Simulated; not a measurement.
# Ge2OsFeDy, r2SCAN: a self-consistent calculation at fixed positions

Program: an electronic-structure code (development build), plane waves with its own PAW datasets. The cell is a crystal's, with a point defect. It was generated, and needn't be a real material.

## Input

Lengths are in Å, energies in eV and positions fractional. Keys for the starting density, mixing and convergence are left out.

```yaml
crystal:
  lattice:
    - [0.03972, 3.855237, -0.014659]
    - [3.920763, 0.03972, 0.079491]
    - [1.875288, 1.966833, -5.152826]
  atoms:
    - { symbol: Ge, position: [0.385527, 0.301527, 0.214957] }
    - { symbol: Ge, position: [0.584698, 0.623834, 0.748258] }
    - { symbol: Os, position: [0.727728, 0.251198, 0.496088] }
    - { symbol: Fe, position: [0.216938, 0.748748, 0.50061] }
    - { symbol: Dy, position: [0.992368, 0.009392, 0.992923] }
kpoints:
  mp_grid: { grid: [5, 5, 4], shift: [0.5, 0.0, 0.5] }
magnetization:
  spin_polarized: false
scf:
  occupations: { method: cold, width: 0.22 }
hamiltonian:
  pseudopotentials: { kind: paw }
  xc: r2scan
basis:
  ecutwfc: 500
```

## Result

- Free energy: -35103.0807 eV per cell, -7020.6161 eV per atom (its zero depends on the PAW datasets)
- Energy extrapolated to zero smearing: -35103.0496 eV per cell
- Valence electrons: 80
- k-points at the start of the run: 50
- Spin: not polarised

Electrons near each atom are the smooth valence density's integral over a sphere (radii in Å: Ge 1.40, Os 1.40, Fe 1.40, Dy 1.40). The spheres may overlap, only waves up to 11 Å⁻¹ are summed, and the values aren't ionic charges.

| Atom | Electrons |
|---|---|
| Ge 1 | 13.72 |
| Ge 2 | 13.85 |
| Os 3 | 15.18 |
| Fe 4 | 16.14 |
| Dy 5 | 18.00 |

Long-wave Fourier components of the smooth valence density, as its integral over the cell times exp(-iG·r), in electrons:

| h k l | d, Å | Re | Im |
|---|---|---|---|
| 0 0 1 | 5.182 | -8.21 | 0.77 |
| 0 1 0 | 3.715 | 3.13 | -1.76 |
| 1 0 1 | 3.622 | -0.54 | 0.08 |
| 0 1 1 | 3.616 | -3.94 | -8.68 |
| 1 0 0 | 3.603 | -1.92 | -2.64 |
| 1 1 1 | 2.776 | 9.39 | 4.65 |
| 1 -1 0 | 2.720 | 9.70 | -4.53 |
| 0 1 -1 | 2.645 | 25.9 | -2.24 |
| 0 0 2 | 2.591 | 12.3 | -2.73 |
| 1 0 2 | 2.583 | 23.0 | 2.61 |
| 1 0 -1 | 2.562 | 18.5 | 2.46 |
| 0 1 2 | 2.540 | 16.7 | 5.84 |
| 1 1 0 | 2.471 | 26.6 | 2.61 |
| 1 -1 1 | 2.442 | 22.5 | 4.91 |

This state isn't known to be the ground state.
